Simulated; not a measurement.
# Pr2Cd2Si2S8, PBE: a self-consistent calculation at fixed positions

Program: an electronic-structure code (development build), plane waves with its own PAW datasets. The cell is a known structure type with other elements put in, then strained and with its atoms displaced. It was generated, and needn't be a real material.

## Input

Lengths are in Å, energies in eV and positions fractional. Keys for the starting density, mixing and convergence are left out.

```yaml
crystal:
  lattice:
    - [-10.437333, 0.095183, -0.036193]
    - [0.058215, -5.129028, 3.240068]
    - [-0.035793, 5.136245, 3.251574]
  atoms:
    - { symbol: Pr, position: [0.006829, 0.001369, 0.014186] }
    - { symbol: Pr, position: [0.501066, 0.003417, 0.993595] }
    - { symbol: Cd, position: [0.252202, 0.614639, 0.271096] }
    - { symbol: Cd, position: [0.736605, 0.275456, 0.614647] }
    - { symbol: Si, position: [0.252101, 0.276705, 0.712195] }
    - { symbol: Si, position: [0.74771, 0.697583, 0.252351] }
    - { symbol: S, position: [0.584372, 0.899976, 0.468576] }
    - { symbol: S, position: [0.411392, 0.474828, 0.903255] }
    - { symbol: S, position: [0.917873, 0.932572, 0.471405] }
    - { symbol: S, position: [0.084911, 0.449185, 0.909164] }
    - { symbol: S, position: [0.246305, 0.895476, 0.692199] }
    - { symbol: S, position: [0.744399, 0.708641, 0.886611] }
    - { symbol: S, position: [0.251497, 0.191099, 0.324653] }
    - { symbol: S, position: [0.75159, 0.340746, 0.203479] }
kpoints:
  mp_grid: { grid: [2, 4, 4], shift: [0.5, 0.0, 0.5] }
magnetization:
  spin_polarized: false
scf:
  occupations: { method: fermi_dirac }
  lower_state_search: "off"
hamiltonian:
  pseudopotentials: { kind: paw }
  xc: pbe
basis:
  ecutwfc: 420
```

## Result

- Free energy: -38878.1678 eV per cell, -2777.0120 eV per atom (its zero depends on the PAW datasets)
- Energy extrapolated to zero smearing: -38877.5165 eV per cell
- Valence electrons: 122
- k-points at the start of the run: 16
- Spin: not polarised

Electrons near each atom are the smooth valence density's integral over a sphere (radii in Å: Pr 1.40, Cd 1.40, Si 1.40, S 1.32). The spheres may overlap, only waves up to 11 Å⁻¹ are summed, and the values aren't ionic charges.

| Atom | Electrons |
|---|---|
| Pr 1 | 10.33 |
| Pr 2 | 10.34 |
| Cd 3 | 18.75 |
| Cd 4 | 18.73 |
| Si 5 | 3.98 |
| Si 6 | 3.84 |
| S 7 | 5.38 |
| S 8 | 5.45 |
| S 9 | 5.30 |
| S 10 | 5.41 |
| S 11 | 5.42 |
| S 12 | 5.40 |
| S 13 | 5.39 |
| S 14 | 5.46 |

Long-wave Fourier components of the smooth valence density, as its integral over the cell times exp(-iG·r), in electrons:

| h k l | d, Å | Re | Im |
|---|---|---|---|
| 1 0 0 | 10.436 | -1.92 | -0.72 |
| 0 0 1 | 5.492 | 2.84 | -4.04 |
| 0 1 0 | 5.481 | 2.85 | -4.51 |
| 2 0 0 | 5.218 | -30.0 | -3.67 |
| 0 1 -1 | 5.132 | -12.5 | 0.32 |
| 1 -1 0 | 4.884 | -16.8 | 8.93 |
| 1 0 1 | 4.868 | -17.3 | -12.1 |
| 1 0 -1 | 4.852 | 19.3 | -8.27 |
| 1 1 0 | 4.821 | 18.9 | 8.87 |
| 1 -1 1 | 4.639 | 24.9 | 0.79 |
| 1 1 -1 | 4.572 | -24.3 | 0.64 |
| 2 -1 0 | 3.809 | 30.3 | -7.10 |
| 2 0 1 | 3.790 | 29.0 | 8.05 |
| 2 0 -1 | 3.776 | 24.5 | -6.08 |

This state isn't known to be the ground state.
